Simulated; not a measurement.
# P10Gd2, a composed functional: a self-consistent calculation at fixed positions

Program: an electronic-structure code (development build), plane waves with its own PAW datasets. The cell is strained, with displaced atoms. It was generated, and needn't be a real material.

## Input

Lengths are in Å, energies in eV and positions fractional. Keys for the starting density, mixing and convergence are left out.

```yaml
crystal:
  lattice:
    - [5.018789, -0.035047, -0.025196]
    - [-0.067178, 9.607299, -0.014646]
    - [-1.217945, 0.000191, 5.263458]
  atoms:
    - { symbol: P, position: [0.265077, 0.247096, 0.892514] }
    - { symbol: P, position: [0.71951, 0.745256, 0.102826] }
    - { symbol: P, position: [0.387789, 0.585817, 0.036541] }
    - { symbol: P, position: [0.640607, 0.095879, 0.955335] }
    - { symbol: P, position: [0.60444, 0.415352, 0.982861] }
    - { symbol: P, position: [0.37527, 0.894182, 0.05295] }
    - { symbol: P, position: [0.313178, 0.537223, 0.39764] }
    - { symbol: P, position: [0.68482, 0.034352, 0.602105] }
    - { symbol: P, position: [0.704921, 0.465026, 0.579383] }
    - { symbol: P, position: [0.280817, 0.968053, 0.400595] }
    - { symbol: Gd, position: [0.037576, 0.255526, 0.373001] }
    - { symbol: Gd, position: [0.992909, 0.752668, 0.643713] }
kpoints:
  mp_grid: { grid: [4, 2, 4], shift: [0.0, 0.5, 0.5] }
magnetization:
  spin_polarized: false
scf:
  occupations: { method: fermi_dirac }
  lower_state_search: "off"
hamiltonian:
  pseudopotentials: { kind: paw }
  xc: { exchange: pbe, correlation: lyp }
basis:
  ecutwfc: 420
```

## Result

- Free energy: -26205.9204 eV per cell, -2183.8267 eV per atom (its zero depends on the PAW datasets)
- Energy extrapolated to zero smearing: -26205.5170 eV per cell
- Valence electrons: 86
- k-points at the start of the run: 16
- Spin: not polarised

Electrons near each atom are the smooth valence density's integral over a sphere (radii in Å: P 1.39, Gd 1.40). The spheres may overlap, only waves up to 11 Å⁻¹ are summed, and the values aren't ionic charges.

| Atom | Electrons |
|---|---|
| P 1 | 4.57 |
| P 2 | 4.70 |
| P 3 | 5.16 |
| P 4 | 4.73 |
| P 5 | 4.84 |
| P 6 | 4.75 |
| P 7 | 4.87 |
| P 8 | 4.87 |
| P 9 | 4.64 |
| P 10 | 4.79 |
| Gd 11 | 15.80 |
| Gd 12 | 15.79 |

Long-wave Fourier components of the smooth valence density, as its integral over the cell times exp(-iG·r), in electrons:

| h k l | d, Å | Re | Im |
|---|---|---|---|
| 0 1 0 | 9.607 | -0.79 | 0.25 |
| 0 0 1 | 5.257 | -11.6 | 0.11 |
| 1 0 0 | 4.883 | 13.1 | -2.74 |
| 0 2 0 | 4.803 | -17.5 | 1.04 |
| 0 1 -1 | 4.618 | 13.3 | 0.02 |
| 0 1 1 | 4.606 | -13.6 | 2.59 |
| 1 -1 0 | 4.379 | 3.47 | 0.08 |
| 1 1 0 | 4.328 | -1.91 | -0.10 |
| 1 0 -1 | 4.077 | -15.4 | 0.15 |
| 1 -1 -1 | 3.766 | -19.0 | 1.76 |
| 1 1 -1 | 3.740 | 21.8 | -0.23 |
| 0 2 -1 | 3.552 | 7.23 | 0.30 |
| 0 2 1 | 3.541 | 9.02 | -2.14 |
| 1 -2 0 | 3.449 | -28.4 | 1.10 |

This state isn't known to be the ground state.
